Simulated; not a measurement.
# Rh6Sn5B2, a composed functional: a self-consistent calculation at fixed positions

Program: an electronic-structure code (development build), plane waves with its own PAW datasets. The cell is a known structure type with other elements put in, then strained and with its atoms displaced. It was generated, and needn't be a real material.

## Input

Lengths are in Å, energies in eV and positions fractional. Keys for the starting density, mixing and convergence are left out.

```yaml
crystal:
  lattice:
    - [6.622314, -0.035756, 0.026343]
    - [-3.342122, 5.74141, -0.002852]
    - [0.022355, 0.010112, 5.642589]
  atoms:
    - { symbol: Rh, position: [0.239064, 0.004715, 0.276768] }
    - { symbol: Rh, position: [0.731752, 0.735124, 0.770468] }
    - { symbol: Rh, position: [0.022156, 0.266533, 0.23785] }
    - { symbol: Rh, position: [0.238804, 0.968345, 0.739284] }
    - { symbol: Rh, position: [0.767014, 0.738718, 0.243961] }
    - { symbol: Rh, position: [0.035879, 0.268275, 0.721465] }
    - { symbol: Sn, position: [0.355976, 0.677248, 0.491991] }
    - { symbol: Sn, position: [0.657558, 0.320452, 0.479758] }
    - { symbol: Sn, position: [0.986054, 0.571919, 0.984415] }
    - { symbol: Sn, position: [0.589575, 0.99282, 0.99093] }
    - { symbol: Sn, position: [0.385057, 0.3805, 0.011776] }
    - { symbol: B, position: [0.999063, 0.973276, 0.991729] }
    - { symbol: B, position: [0.992361, 0.005882, 0.520794] }
kpoints:
  mp_grid: { grid: [3, 3, 3], shift: [0.5, 0.0, 0.0] }
magnetization:
  spin_polarized: false
scf:
  occupations: { method: fermi_dirac }
  lower_state_search: "off"
hamiltonian:
  pseudopotentials: { kind: paw }
  xc: { exchange: { slater: 0.85, pbe: 0.15 }, correlation: vwn5 }
basis:
  ecutwfc: 420
```

## Result

- Free energy: -67690.5673 eV per cell, -5206.9667 eV per atom (its zero depends on the PAW datasets)
- Energy extrapolated to zero smearing: -67690.4770 eV per cell
- Valence electrons: 178
- k-points at the start of the run: 14
- Spin: not polarised

Electrons near each atom are the smooth valence density's integral over a sphere (radii in Å: Rh 1.40, Sn 1.40, B 1.15). The spheres may overlap, only waves up to 11 Å⁻¹ are summed, and the values aren't ionic charges.

| Atom | Electrons |
|---|---|
| Rh 1 | 16.58 |
| Rh 2 | 16.57 |
| Rh 3 | 16.54 |
| Rh 4 | 16.58 |
| Rh 5 | 16.55 |
| Rh 6 | 16.58 |
| Sn 7 | 12.27 |
| Sn 8 | 12.22 |
| Sn 9 | 12.47 |
| Sn 10 | 12.33 |
| Sn 11 | 12.55 |
| B 12 | 3.14 |
| B 13 | 3.15 |

Long-wave Fourier components of the smooth valence density, as its integral over the cell times exp(-iG·r), in electrons:

| h k l | d, Å | Re | Im |
|---|---|---|---|
| 1 -1 0 | 5.759 | 16.8 | -1.49 |
| 0 1 0 | 5.723 | 10.8 | 0.46 |
| 1 0 0 | 5.705 | 15.2 | -5.27 |
| 0 0 1 | 5.642 | 9.07 | -0.83 |
| 1 -1 1 | 4.041 | 1.88 | -1.73 |
| 1 0 1 | 4.029 | 5.10 | 3.87 |
| 0 1 1 | 4.025 | -5.39 | 2.63 |
| 1 -1 -1 | 4.020 | 7.33 | 3.67 |
| 0 1 -1 | 4.011 | 4.01 | 0.90 |
| 1 0 -1 | 3.994 | 2.88 | 5.47 |
| 1 -2 0 | 3.322 | -17.0 | -28.5 |
| 2 -1 0 | 3.311 | -5.55 | 23.0 |
| 1 1 0 | 3.291 | -20.7 | -30.7 |
| 2 -2 0 | 2.880 | -12.3 | 0.23 |

This state isn't known to be the ground state.
